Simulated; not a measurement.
# Mn2Sb2, PBE: a self-consistent calculation at fixed positions

Program: an electronic-structure code (development build), plane waves with its own PAW datasets. The cell matches entry 9008900 of the Crystallography Open Database, at 1.003 times its volume per atom.

## Input

Lengths are in Å, energies in eV and positions fractional. Keys for the starting density, mixing and convergence are left out.

```yaml
crystal:
  lattice:
    - [2.062095, 3.571649, 0.0]
    - [-2.062095, 3.571649, 0.0]
    - [0.0, 0.0, 5.789883]
  atoms:
    - { symbol: Mn, position: [0.0, 0.0, 0.0] }
    - { symbol: Mn, position: [0.0, 0.0, 0.5] }
    - { symbol: Sb, position: [0.33333, 0.33334, 0.25] }
    - { symbol: Sb, position: [0.66666, 0.66667, 0.75] }
kpoints:
  mp_grid: { grid: [5, 5, 3], shift: [0.0, 0.0, 0.5] }
magnetization:
  spin_polarized: false
scf:
  occupations: { method: fermi_dirac }
  lower_state_search: "off"
hamiltonian:
  pseudopotentials: { kind: paw }
  xc: pbe
basis:
  ecutwfc: 420
```

## Result

- Free energy: -20764.8449 eV per cell, -5191.2112 eV per atom (its zero depends on the PAW datasets)
- Energy extrapolated to zero smearing: -20764.6753 eV per cell
- Valence electrons: 60
- k-points at the start of the run: 10
- Spin: not polarised

Electrons near each atom are the smooth valence density's integral over a sphere (radii in Å: Mn 1.40, Sb 1.40). The spheres may overlap, only waves up to 11 Å⁻¹ are summed, and the values aren't ionic charges.

| Atom | Electrons |
|---|---|
| Mn 1 | 14.34 |
| Mn 2 | 14.34 |
| Sb 3 | 13.11 |
| Sb 4 | 13.11 |

Long-wave Fourier components of the smooth valence density, as its integral over the cell times exp(-iG·r), in electrons:

| h k l | d, Å | Re | Im |
|---|---|---|---|
| 0 1 0 | 3.572 | 12.8 | 0.00 |
| 1 0 0 | 3.572 | 12.8 | 0.00 |
| 1 1 0 | 3.572 | 12.8 | 0.00 |
| 0 1 1 | 3.040 | -15.4 | 0.00 |
| 0 1 -1 | 3.040 | 15.4 | 0.00 |
| 1 0 1 | 3.040 | -15.4 | 0.00 |
| 1 0 -1 | 3.040 | 15.4 | 0.00 |
| 1 1 1 | 3.040 | 15.4 | 0.00 |
| 1 1 -1 | 3.040 | -15.4 | 0.00 |
| 0 0 2 | 2.895 | 3.09 | 0.00 |
| 0 1 2 | 2.249 | 23.4 | 0.00 |
| 0 1 -2 | 2.249 | 23.4 | 0.00 |
| 1 0 2 | 2.249 | 23.4 | 0.00 |
| 1 0 -2 | 2.249 | 23.4 | 0.00 |

This state isn't known to be the ground state.
